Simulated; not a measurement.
# EuCd3, HSE06: a self-consistent calculation at fixed positions

Program: an electronic-structure code (development build), plane waves with its own PAW datasets. The cell is a known structure type with other elements put in, at an estimated volume. It was generated, and needn't be a real material.

## Input

Lengths are in Å, energies in eV and positions fractional. Keys for the starting density, mixing and convergence are left out.

```yaml
crystal:
  lattice:
    - [0.0, 4.12364749, 4.12364749]
    - [4.12364749, 0.0, 4.12364749]
    - [4.12364749, 4.12364749, 0.0]
  atoms:
    - { symbol: Eu, position: [0.0, 0.0, 0.0], spin: 7.0 }
    - { symbol: Cd, position: [0.5, 0.5, 0.5] }
    - { symbol: Cd, position: [0.25, 0.25, 0.25] }
    - { symbol: Cd, position: [0.75, 0.75, 0.75] }
kpoints:
  mp_grid: { grid: [2, 2, 2], shift: [0, 0, 0] }
magnetization:
  spin_polarized: true
scf:
  occupations: { method: fermi_dirac, width: 0.0667 }
hamiltonian:
  pseudopotentials: { kind: paw }
  xc: hse06
basis:
  ecutwfc: 420
```

## Result

The hybrid ran on the mesh above. Its free energy and density were then corrected to a 4×4×4 mesh, by adding the change that a PBE run showed between the two meshes.

- Free energy: -33543.1535 eV per cell, -8385.7884 eV per atom (its zero depends on the PAW datasets)
- Valence electrons: 77
- k-points at the start of the run: 3
- Spin: collinear
- Total spin moment of the cell: about 8.1 μB

Electrons near each atom are the smooth valence density's integral over a sphere (radii in Å: Eu 1.40, Cd 1.40). The spheres may overlap, only waves up to 11 Å⁻¹ are summed, and the values aren't ionic charges. The spin moments are the program's own, from other spheres that don't overlap.

| Atom | Electrons | Spin moment, μB |
|---|---|---|
| Eu 1 | 14.77 | 7.24 |
| Cd 2 | 18.55 | 0.20 |
| Cd 3 | 18.63 | 0.21 |
| Cd 4 | 18.63 | 0.21 |

Long-wave Fourier components of the smooth valence density, as its integral over the cell times exp(-iG·r), in electrons:

| h k l | d, Å | Re | Im |
|---|---|---|---|
| 0 0 1 | 4.762 | -3.81 | 0.00 |
| 0 1 0 | 4.762 | -3.81 | 0.00 |
| 1 0 0 | 4.762 | -3.81 | 0.00 |
| 1 1 1 | 4.762 | -3.81 | 0.00 |
| 0 1 1 | 4.124 | -3.86 | 0.00 |
| 1 0 1 | 4.124 | -3.86 | 0.00 |
| 1 1 0 | 4.124 | -3.86 | 0.00 |
| 0 1 -1 | 2.916 | 49.1 | 0.00 |
| 1 0 -1 | 2.916 | 49.1 | 0.00 |
| 1 1 2 | 2.916 | 49.1 | 0.00 |
| 1 2 1 | 2.916 | 49.1 | 0.00 |
| 1 -1 0 | 2.916 | 49.1 | 0.00 |
| 2 1 1 | 2.916 | 49.1 | 0.00 |
| 0 1 2 | 2.487 | -3.41 | 0.00 |

This state isn't known to be the ground state.
